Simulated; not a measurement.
# Sn4Sr4, PBE0: a self-consistent calculation at fixed positions

Program: an electronic-structure code (development build), plane waves with its own PAW datasets. The cell is strained, with displaced atoms. It was generated, and needn't be a real material.

## Input

Lengths are in Å, energies in eV and positions fractional. Keys for the starting density, mixing and convergence are left out.

```yaml
crystal:
  lattice:
    - [5.101907, -0.09352, 0.151856]
    - [2.527365, -5.968775, -4.161323]
    - [-2.796892, 6.211133, -4.637833]
  atoms:
    - { symbol: Sn, position: [0.424289, 0.453674, 0.324361] }
    - { symbol: Sn, position: [0.428871, 0.931837, 0.757108] }
    - { symbol: Sn, position: [0.653454, 0.074988, 0.23179] }
    - { symbol: Sn, position: [0.641426, 0.563217, 0.737917] }
    - { symbol: Sr, position: [0.115299, 0.754126, 0.000447] }
    - { symbol: Sr, position: [0.136678, 0.245493, 0.52881] }
    - { symbol: Sr, position: [0.872808, 0.761054, 0.4773] }
    - { symbol: Sr, position: [0.901795, 0.210538, 0.954182] }
kpoints:
  mp_grid: { grid: [2, 2, 2], shift: [0, 0, 0] }
magnetization:
  spin_polarized: false
scf:
  occupations: { method: gaussian, width: 0.0128 }
hamiltonian:
  pseudopotentials: { kind: paw }
  xc: pbe0
basis:
  ecutwfc: 420
```

## Result

The hybrid ran on the mesh above. Its free energy and density were then corrected to a 4×3×3 mesh, by adding the change that a PBE run showed between the two meshes.

- Free energy: -38300.6365 eV per cell, -4787.5796 eV per atom (its zero depends on the PAW datasets)
- Valence electrons: 96
- k-points at the start of the run: 8
- Spin: not polarised

Electrons near each atom are the smooth valence density's integral over a sphere (radii in Å: Sn 1.40, Sr 1.40). The spheres may overlap, only waves up to 11 Å⁻¹ are summed, and the values aren't ionic charges.

| Atom | Electrons |
|---|---|
| Sn 1 | 12.32 |
| Sn 2 | 12.40 |
| Sn 3 | 12.36 |
| Sn 4 | 12.40 |
| Sr 5 | 8.05 |
| Sr 6 | 8.06 |
| Sr 7 | 8.03 |
| Sr 8 | 8.01 |

Long-wave Fourier components of the smooth valence density, as the integral over the cell of the density times exp(-iG·r), in electrons:

| h k l | d, Å | Re | Im |
|---|---|---|---|
| 0 0 1 | 7.284 | -4.80 | 4.03 |
| 0 1 0 | 6.927 | 2.09 | 1.01 |
| 0 1 -1 | 6.034 | 22.6 | 1.32 |
| 1 1 -1 | 4.751 | -24.5 | 6.86 |
| 1 0 0 | 4.635 | -12.7 | 6.88 |
| 1 0 -1 | 4.522 | 3.79 | 2.14 |
| 0 1 1 | 4.389 | -4.20 | 1.11 |
| 1 1 0 | 4.296 | 2.55 | 0.52 |
| 0 1 -2 | 3.732 | -1.78 | 5.94 |
| 1 1 -2 | 3.723 | 4.99 | -2.89 |
| 0 0 2 | 3.642 | -13.1 | 7.60 |
| 0 2 -1 | 3.586 | 0.03 | -3.80 |
| 1 -1 0 | 3.522 | 2.76 | 2.39 |
| 1 2 -1 | 3.505 | 2.50 | 3.26 |

This state isn't known to be the ground state.
